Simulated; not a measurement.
# CdCu4Cl, BLYP: a self-consistent calculation at fixed positions

Program: an electronic-structure code (development build), plane waves with its own PAW datasets. The cell is a known structure type with other elements put in, then strained and with its atoms displaced. It was generated, and needn't be a real material.

## Input

Lengths are in Å, energies in eV and positions fractional. Keys for the starting density, mixing and convergence are left out.

```yaml
crystal:
  lattice:
    - [-0.02307, 3.612158, 3.510624]
    - [3.685733, -0.133214, 3.620767]
    - [3.565943, 3.602512, -0.013424]
  atoms:
    - { symbol: Cd, position: [0.002983, 0.999175, 0.990763] }
    - { symbol: Cu, position: [0.358056, 0.370026, 0.379065], spin: 1, spin_axis: [0.07723, -0.97703, -0.19863] }
    - { symbol: Cu, position: [0.868114, 0.378028, 0.382397], spin: 1, spin_axis: [0.27395, -0.77249, 0.57289] }
    - { symbol: Cu, position: [0.370533, 0.374471, 0.871583], spin: 1, spin_axis: [0.22154, -0.36636, -0.90371] }
    - { symbol: Cu, position: [0.38577, 0.873684, 0.376153], spin: 1, spin_axis: [-0.47751, 0.29735, 0.82679] }
    - { symbol: Cl, position: [0.746466, 0.751845, 0.748473] }
kpoints:
  mp_grid: { grid: [4, 4, 4], shift: [0.5, 0.0, 0.0] }
magnetization:
  noncollinear: true
  spin_orbit: false
scf:
  occupations: { method: fermi_dirac }
hamiltonian:
  pseudopotentials: { kind: paw }
  xc: blyp
basis:
  ecutwfc: 420
```

## Result

- Free energy: -35890.4834 eV per cell, -5981.7472 eV per atom (its zero depends on the PAW datasets)
- Energy extrapolated to zero smearing: -35890.4449 eV per cell
- Valence electrons: 103
- k-points at the start of the run: 64
- Spin: spinor wavefunctions, with every site's spin moment under 0.01 μB

Electrons near each atom are the smooth valence density's integral over a sphere (radii in Å: Cd 1.40, Cu 1.40, Cl 1.28). The spheres may overlap, only waves up to 11 Å⁻¹ are summed, and the values aren't ionic charges.

| Atom | Electrons |
|---|---|
| Cd 1 | 18.67 |
| Cu 2 | 18.52 |
| Cu 3 | 18.49 |
| Cu 4 | 18.52 |
| Cu 5 | 18.44 |
| Cl 6 | 6.21 |

Long-wave Fourier components of the smooth valence density, as its integral over the cell times exp(-iG·r), in electrons:

| h k l | d, Å | Re | Im |
|---|---|---|---|
| 0 1 0 | 4.328 | -7.05 | -18.4 |
| 1 0 0 | 4.155 | -6.96 | -18.7 |
| 0 0 1 | 4.143 | -8.44 | -16.1 |
| 1 1 1 | 4.123 | -5.44 | 20.7 |
| 1 0 1 | 3.670 | 11.3 | 0.38 |
| 0 1 1 | 3.634 | 11.9 | 0.93 |
| 1 1 0 | 3.570 | 7.35 | -0.37 |
| 1 -1 0 | 2.634 | 15.2 | 1.35 |
| 0 1 -1 | 2.603 | 14.9 | 0.48 |
| 1 2 1 | 2.580 | 15.0 | -0.34 |
| 1 1 2 | 2.534 | 14.5 | -2.78 |
| 2 1 1 | 2.518 | 14.6 | -3.47 |
| 1 0 -1 | 2.514 | 14.3 | -1.19 |
| 1 -1 1 | 2.256 | 28.6 | 19.3 |

This state isn't known to be the ground state.
